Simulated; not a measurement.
# Rb2F2, PBE: a self-consistent calculation at fixed positions

Program: an electronic-structure code (development build), plane waves with its own PAW datasets. The cell is disordered. It was generated, and needn't be a real material.

## Input

Lengths are in Å, energies in eV and positions fractional. Keys for the starting density, mixing and convergence are left out.

```yaml
crystal:
  lattice:
    - [3.952513, 0.439064, 0.4288]
    - [0.524253, 4.616087, 0.161613]
    - [-0.841476, -0.373417, 5.609487]
  atoms:
    - { symbol: Rb, position: [0.662305, 0.472482, 0.857099] }
    - { symbol: Rb, position: [0.039824, 0.883644, 0.435306] }
    - { symbol: F, position: [0.235558, 0.046784, 0.883745] }
    - { symbol: F, position: [0.573987, 0.002526, 0.080245] }
kpoints:
  mp_grid: { grid: [5, 4, 3], shift: [0.5, 0.5, 0.5] }
magnetization:
  spin_polarized: false
scf:
  occupations: { method: fermi_dirac }
  lower_state_search: "off"
hamiltonian:
  pseudopotentials: { kind: paw }
  xc: pbe
basis:
  ecutwfc: 420
```

## Result

- Free energy: -8151.4595 eV per cell, -2037.8649 eV per atom (its zero depends on the PAW datasets)
- Energy extrapolated to zero smearing: -8151.4363 eV per cell
- Valence electrons: 32
- k-points at the start of the run: 30
- Spin: not polarised

Electrons near each atom are the smooth valence density's integral over a sphere (radii in Å: Rb 1.40, F 0.96). The spheres may overlap, only waves up to 11 Å⁻¹ are summed, and the values aren't ionic charges.

| Atom | Electrons |
|---|---|
| Rb 1 | 7.49 |
| Rb 2 | 7.47 |
| F 3 | 6.70 |
| F 4 | 6.70 |

Long-wave Fourier components of the smooth valence density, as the integral over the cell of the density times exp(-iG·r), in electrons:

| h k l | d, Å | Re | Im |
|---|---|---|---|
| 0 0 1 | 5.674 | 8.99 | 3.96 |
| 0 1 0 | 4.527 | 11.3 | 1.04 |
| 1 0 0 | 3.895 | -2.50 | -0.04 |
| 0 1 -1 | 3.606 | -0.24 | -0.53 |
| 0 1 1 | 3.475 | 6.13 | -9.30 |
| 1 1 0 | 3.343 | 1.06 | -4.37 |
| 1 0 -1 | 3.270 | -11.3 | 2.32 |
| 1 0 1 | 3.156 | -7.70 | 0.85 |
| 1 1 -1 | 2.960 | -14.8 | -7.80 |
| 0 0 2 | 2.837 | 4.99 | 7.33 |
| 1 1 1 | 2.807 | 1.32 | -2.80 |
| 1 -1 0 | 2.673 | 0.67 | -8.74 |
| 0 1 -2 | 2.446 | 4.85 | 2.18 |
| 1 -1 -1 | 2.422 | -8.34 | -4.38 |

This state isn't known to be the ground state.
